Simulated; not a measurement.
# Pd3Ta, PBE0: a self-consistent calculation at fixed positions

Program: an electronic-structure code (development build), plane waves with its own PAW datasets. The cell is strained, with displaced atoms. It was generated, and needn't be a real material.

## Input

Lengths are in Å, energies in eV and positions fractional. Keys for the starting density, mixing and convergence are left out.

```yaml
crystal:
  lattice:
    - [0.007532, 3.868926, 0.001014]
    - [3.878584, 0.007532, -0.004353]
    - [1.947533, 1.937187, -3.976056]
  atoms:
    - { symbol: Pd, position: [0.766057, 0.249153, 0.514035], spin: 1.0 }
    - { symbol: Pd, position: [0.230152, 0.783576, 0.511282], spin: 1.0 }
    - { symbol: Ta, position: [0.974205, 0.014107, 0.01131] }
    - { symbol: Pd, position: [0.515404, 0.495518, 0.96548], spin: 1.0 }
kpoints:
  mp_grid: { grid: [5, 5, 5], shift: [0, 0, 0] }
magnetization:
  spin_polarized: true
scf:
  occupations: { method: gaussian, width: 0.0281 }
hamiltonian:
  pseudopotentials: { kind: paw }
  xc: pbe0
basis:
  ecutwfc: 420
```

## Result

- Free energy: -30856.1969 eV per cell, -7714.0492 eV per atom (its zero depends on the PAW datasets)
- Energy extrapolated to zero smearing: -30856.1969 eV per cell
- Valence electrons: 67
- k-points at the start of the run: 63
- Spin: collinear, with every site's spin moment under 0.01 μB

Electrons near each atom are the smooth valence density's integral over a sphere (radii in Å: Pd 1.40, Ta 1.40). The spheres may overlap, only waves up to 11 Å⁻¹ are summed, and the values aren't ionic charges.

| Atom | Electrons |
|---|---|
| Pd 1 | 17.66 |
| Pd 2 | 17.65 |
| Ta 3 | 11.07 |
| Pd 4 | 17.69 |

Long-wave Fourier components of the smooth valence density, as the integral over the cell of the density times exp(-iG·r), in electrons:

| h k l | d, Å | Re | Im |
|---|---|---|---|
| 0 0 1 | 3.974 | -5.77 | 4.60 |
| 0 1 1 | 3.489 | -7.67 | -3.90 |
| 0 1 0 | 3.483 | -2.67 | -1.36 |
| 1 0 0 | 3.479 | -2.55 | 2.51 |
| 1 0 1 | 3.478 | -8.50 | -0.63 |
| 1 1 1 | 2.744 | -4.87 | 5.28 |
| 1 -1 0 | 2.734 | -4.64 | -2.32 |
| 1 1 2 | 2.260 | 29.3 | -1.50 |
| 1 1 0 | 2.257 | 30.3 | -1.86 |
| 1 -1 -1 | 2.255 | 28.9 | 1.71 |
| 1 -1 1 | 2.250 | 29.7 | 2.13 |
| 0 1 2 | 2.190 | -2.15 | -5.08 |
| 1 0 -1 | 2.187 | -5.80 | 3.36 |
| 1 0 2 | 2.186 | -1.78 | -2.98 |

This state isn't known to be the ground state.
